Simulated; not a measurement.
# Er4Ge8Cu4, a composed functional: a self-consistent calculation at fixed positions

Program: an electronic-structure code (development build), plane waves with its own PAW datasets. The cell is a known structure type with other elements put in, at an estimated volume. It was generated, and needn't be a real material.

## Input

Lengths are in Å, energies in eV and positions fractional. Keys for the starting density, mixing and convergence are left out.

```yaml
crystal:
  lattice:
    - [3.795989, 0.0, 0.0]
    - [0.0, 19.542692, 0.0]
    - [-0.005953, 0.0, 3.786847]
  atoms:
    - { symbol: Er, position: [0.2305, 0.11717, 0.7509] }
    - { symbol: Er, position: [0.2695, 0.61717, 0.7491] }
    - { symbol: Er, position: [0.7695, 0.88283, 0.2491] }
    - { symbol: Er, position: [0.7305, 0.38283, 0.2509] }
    - { symbol: Ge, position: [0.289, 0.9989, 0.245] }
    - { symbol: Ge, position: [0.211, 0.4989, 0.255] }
    - { symbol: Ge, position: [0.711, 0.0011, 0.755] }
    - { symbol: Ge, position: [0.789, 0.5011, 0.745] }
    - { symbol: Cu, position: [0.2301, 0.2514, 0.2512] }
    - { symbol: Cu, position: [0.2699, 0.7514, 0.2488] }
    - { symbol: Cu, position: [0.7699, 0.7486, 0.7488] }
    - { symbol: Cu, position: [0.7301, 0.2486, 0.7512] }
    - { symbol: Ge, position: [0.2309, 0.3302, 0.7522] }
    - { symbol: Ge, position: [0.2691, 0.8302, 0.7478] }
    - { symbol: Ge, position: [0.7691, 0.6698, 0.2478] }
    - { symbol: Ge, position: [0.7309, 0.1698, 0.2522] }
kpoints:
  mp_grid: { grid: [5, 1, 5], shift: [0.5, 0.0, 0.5] }
magnetization:
  spin_polarized: false
scf:
  occupations: { method: fermi_dirac }
  lower_state_search: "off"
hamiltonian:
  pseudopotentials: { kind: paw }
  xc:
    exchange: { pbe: { weight: 1.0, kappa: 0.596, mu: 0.1903 } }
    correlation: { pbe: { weight: 1.0, beta: 0.0333 } }
basis:
  ecutwfc: 420
```

## Result

- Free energy: -109060.6040 eV per cell, -6816.2877 eV per atom (its zero depends on the PAW datasets)
- Energy extrapolated to zero smearing: -109059.5485 eV per cell
- Valence electrons: 276
- k-points at the start of the run: 13
- Spin: not polarised

Electrons near each atom are the smooth valence density's integral over a sphere (radii in Å: Er 1.40, Ge 1.40, Cu 1.40). The spheres may overlap, only waves up to 11 Å⁻¹ are summed, and the values aren't ionic charges.

| Atom | Electrons |
|---|---|
| Er 1 | 20.12 |
| Er 2 | 20.12 |
| Er 3 | 20.12 |
| Er 4 | 20.12 |
| Ge 5 | 13.09 |
| Ge 6 | 13.09 |
| Ge 7 | 13.09 |
| Ge 8 | 13.09 |
| Cu 9 | 18.86 |
| Cu 10 | 18.86 |
| Cu 11 | 18.86 |
| Cu 12 | 18.86 |
| Ge 13 | 13.22 |
| Ge 14 | 13.22 |
| Ge 15 | 13.22 |
| Ge 16 | 13.22 |

Long-wave Fourier components of the smooth valence density, as its integral over the cell times exp(-iG·r), in electrons:

| h k l | d, Å | Re | Im |
|---|---|---|---|
| 0 2 0 | 9.771 | -40.6 | 0.00 |
| 0 4 0 | 4.886 | 23.1 | 0.00 |
| 1 1 0 | 3.726 | -7.17 | 0.00 |
| 1 -1 0 | 3.726 | -7.17 | 0.00 |
| 0 1 1 | 3.718 | 1.36 | 0.00 |
| 0 1 -1 | 3.718 | 1.36 | 0.00 |
| 1 2 0 | 3.538 | -26.1 | 0.00 |
| 1 -2 0 | 3.538 | 26.1 | 0.00 |
| 0 2 1 | 3.531 | 29.6 | 0.00 |
| 0 2 -1 | 3.531 | -29.6 | 0.00 |
| 1 3 0 | 3.280 | -9.30 | 0.00 |
| 1 -3 0 | 3.280 | -9.30 | 0.00 |
| 0 3 1 | 3.274 | 1.63 | 0.00 |
| 0 3 -1 | 3.274 | 1.63 | 0.00 |

This state isn't known to be the ground state.
